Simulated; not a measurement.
# Ce2, r2SCAN: a self-consistent calculation at fixed positions

Program: an electronic-structure code (development build), plane waves with its own PAW datasets. The cell matches entry 1533274 of the Crystallography Open Database, at 1.000 times its volume per atom.

## Input

Lengths are in Å, energies in eV and positions fractional. Keys for the starting density, mixing and convergence are left out.

```yaml
crystal:
  lattice:
    - [1.547, 3.0035, 0.0]
    - [1.547, -3.0035, 0.0]
    - [0.0, 0.0, -5.246]
  atoms:
    - { symbol: Ce, position: [0.105, 0.895, 0.75] }
    - { symbol: Ce, position: [0.895, 0.105, 0.25] }
kpoints:
  mp_grid: { grid: [6, 6, 4], shift: [0.0, 0.0, 0.5] }
magnetization:
  spin_polarized: false
scf:
  occupations: { method: fermi_dirac }
  lower_state_search: "off"
hamiltonian:
  pseudopotentials: { kind: paw }
  xc: r2scan
basis:
  ecutwfc: 500
```

## Result

- Free energy: -13179.4224 eV per cell, -6589.7112 eV per atom (its zero depends on the PAW datasets)
- Energy extrapolated to zero smearing: -13179.3514 eV per cell
- Valence electrons: 24
- k-points at the start of the run: 26
- Spin: not polarised

Electrons near each atom are the smooth valence density's integral over a sphere (radii in Å: Ce 1.40). The spheres may overlap, only waves up to 11 Å⁻¹ are summed, and the values aren't ionic charges.

| Atom | Electrons |
|---|---|
| Ce 1 | 9.73 |
| Ce 2 | 9.73 |

Long-wave Fourier components of the smooth valence density, as its integral over the cell times exp(-iG·r), in electrons:

| h k l | d, Å | Re | Im |
|---|---|---|---|
| 1 -1 0 | 3.003 | 2.32 | 0.00 |
| 0 1 0 | 2.751 | 6.09 | 0.00 |
| 1 0 0 | 2.751 | 6.09 | 0.00 |
| 0 0 2 | 2.623 | -6.81 | 0.00 |
| 1 -1 1 | 2.607 | 6.50 | 0.00 |
| 1 -1 -1 | 2.607 | -6.50 | 0.00 |
| 0 1 1 | 2.436 | -3.48 | 0.00 |
| 0 1 -1 | 2.436 | 3.48 | 0.00 |
| 1 0 1 | 2.436 | 3.48 | 0.00 |
| 1 0 -1 | 2.436 | -3.48 | 0.00 |
| 1 -1 2 | 1.976 | -0.63 | 0.00 |
| 1 -1 -2 | 1.976 | -0.63 | 0.00 |
| 0 1 2 | 1.898 | -1.71 | 0.00 |
| 0 1 -2 | 1.898 | -1.71 | 0.00 |

This state isn't known to be the ground state.
